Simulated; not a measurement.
# RhNb, PBEsol +U: a self-consistent calculation at fixed positions

Program: an electronic-structure code (development build), plane waves with its own PAW datasets. The cell matches entry 2310202 of the Crystallography Open Database, at 1.024 times its volume per atom.

## Input

Lengths are in Å, energies in eV and positions fractional. Keys for the starting density, mixing and convergence are left out.

```yaml
crystal:
  lattice:
    - [2.86464575, 0.0, 0.0]
    - [0.0, 2.86464575, 0.0]
    - [0.0, 0.0, 3.83935104]
  atoms:
    - { symbol: Rh, position: [0.5, 0.5, 0.5] }
    - { symbol: Nb, position: [0.0, 0.0, 0.0] }
kpoints:
  mp_grid: { grid: [6, 6, 5], shift: [0.0, 0.0, 0.0] }
magnetization:
  spin_polarized: false
scf:
  occupations: { method: fermi_dirac }
  lower_state_search: "off"
hamiltonian:
  pseudopotentials: { kind: paw }
  xc: pbesol
  hubbard:
    projectors: all-electron-ortho-atomic
    sites:
      - { species: Nb, l: d, u_eff: 2.5 }
      - { species: Rh, l: d, u_eff: 2.73 }
basis:
  ecutwfc: 420
```

## Result

- Free energy: -10830.1213 eV per cell, -5415.0606 eV per atom (its zero depends on the PAW datasets)
- Energy extrapolated to zero smearing: -10830.0880 eV per cell
- Valence electrons: 30
- k-points at the start of the run: 30
- Spin: not polarised

Electrons near each atom are the smooth valence density's integral over a sphere (radii in Å: Rh 1.40, Nb 1.40). The spheres may overlap, only waves up to 11 Å⁻¹ are summed, and the values aren't ionic charges.

| Atom | Electrons |
|---|---|
| Rh 1 | 16.53 |
| Nb 2 | 11.41 |

Eigenvalues of the Hubbard occupation matrices (for one spin):

- Rh 1 4d: 0.77 0.79 0.86 0.86 0.90
- Nb 2 4d: 0.32 0.36 0.42 0.42 0.54

Long-wave Fourier components of the smooth valence density, as its integral over the cell times exp(-iG·r), in electrons:

| h k l | d, Å | Re | Im |
|---|---|---|---|
| 0 0 1 | 3.839 | -4.20 | 0.00 |
| 0 1 0 | 2.865 | -3.96 | 0.00 |
| 1 0 0 | 2.865 | -3.96 | 0.00 |
| 0 1 1 | 2.296 | 12.8 | 0.00 |
| 0 1 -1 | 2.296 | 12.8 | 0.00 |
| 1 0 1 | 2.296 | 12.8 | 0.00 |
| 1 0 -1 | 2.296 | 12.8 | 0.00 |
| 1 1 0 | 2.026 | 10.5 | 0.00 |
| 1 -1 0 | 2.026 | 10.5 | 0.00 |
| 0 0 2 | 1.920 | 9.67 | 0.00 |
| 1 1 1 | 1.792 | -2.59 | 0.00 |
| 1 1 -1 | 1.792 | -2.59 | 0.00 |
| 1 -1 1 | 1.792 | -2.59 | 0.00 |
| 1 -1 -1 | 1.792 | -2.59 | 0.00 |

This state isn't known to be the ground state.
